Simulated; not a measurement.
# Ni2La3N3B2, a composed functional: a self-consistent calculation at fixed positions

Program: an electronic-structure code (development build), plane waves with its own PAW datasets. The cell matches entry 1510743 of the Crystallography Open Database, at 0.997 times its volume per atom.

## Input

Lengths are in Å, energies in eV and positions fractional. Keys for the starting density, mixing and convergence are left out.

```yaml
crystal:
  lattice:
    - [-1.86339263, 1.86339263, 10.32609267]
    - [1.86339263, -1.86339263, 10.32609267]
    - [1.86339263, 1.86339263, -10.32609267]
  atoms:
    - { symbol: Ni, position: [0.25, 0.75, 0.5] }
    - { symbol: Ni, position: [0.75, 0.25, 0.5] }
    - { symbol: La, position: [0.628, 0.628, 0.0] }
    - { symbol: La, position: [0.372, 0.372, 0.0] }
    - { symbol: "N", position: [0.133, 0.133, 0.0] }
    - { symbol: "N", position: [0.867, 0.867, 0.0] }
    - { symbol: "N", position: [0.5, 0.5, 0.0] }
    - { symbol: La, position: [0.0, 0.0, 0.0] }
    - { symbol: B, position: [0.221, 0.221, 0.0] }
    - { symbol: B, position: [0.779, 0.779, 0.0] }
kpoints:
  mp_grid: { grid: [5, 5, 7], shift: [0.5, 0.5, 0.0] }
magnetization:
  spin_polarized: false
scf:
  occupations: { method: fermi_dirac }
  lower_state_search: "off"
hamiltonian:
  pseudopotentials: { kind: paw }
  xc: { exchange: r2scan, correlation: pbesol }
basis:
  ecutwfc: 500
```

## Result

- Free energy: -32005.6131 eV per cell, -3200.5613 eV per atom (its zero depends on the PAW datasets)
- Energy extrapolated to zero smearing: -32005.5722 eV per cell
- Valence electrons: 90
- k-points at the start of the run: 54
- Spin: not polarised

Electrons near each atom are the smooth valence density's integral over a sphere (radii in Å: Ni 1.38, La 1.40, N 1.02, B 1.15). The spheres may overlap, only waves up to 11 Å⁻¹ are summed, and the values aren't ionic charges.

| Atom | Electrons |
|---|---|
| Ni 1 | 18.59 |
| Ni 2 | 18.59 |
| La 3 | 8.28 |
| La 4 | 8.28 |
| N 5 | 4.81 |
| N 6 | 4.81 |
| N 7 | 4.79 |
| La 8 | 8.25 |
| B 9 | 3.20 |
| B 10 | 3.20 |

Long-wave Fourier components of the smooth valence density, as its integral over the cell times exp(-iG·r), in electrons:

| h k l | d, Å | Re | Im |
|---|---|---|---|
| 1 1 -1 | 10.326 | -27.2 | 0.00 |
| 2 2 -2 | 5.163 | 24.2 | 0.00 |
| 0 1 -1 | 3.667 | -0.17 | 0.00 |
| 0 1 0 | 3.667 | -0.17 | 0.00 |
| 1 0 0 | 3.667 | -0.17 | 0.00 |
| 1 0 -1 | 3.667 | -0.17 | 0.00 |
| 3 3 -3 | 3.442 | -18.3 | 0.00 |
| 1 2 -1 | 3.277 | 0.12 | 0.00 |
| 1 2 -2 | 3.277 | 0.12 | 0.00 |
| 2 1 -1 | 3.277 | 0.12 | 0.00 |
| 2 1 -2 | 3.277 | 0.12 | 0.00 |
| 2 3 -2 | 2.767 | 2.98 | 0.00 |
| 2 3 -3 | 2.767 | 2.98 | 0.00 |
| 3 2 -2 | 2.767 | 2.98 | 0.00 |

This state isn't known to be the ground state.
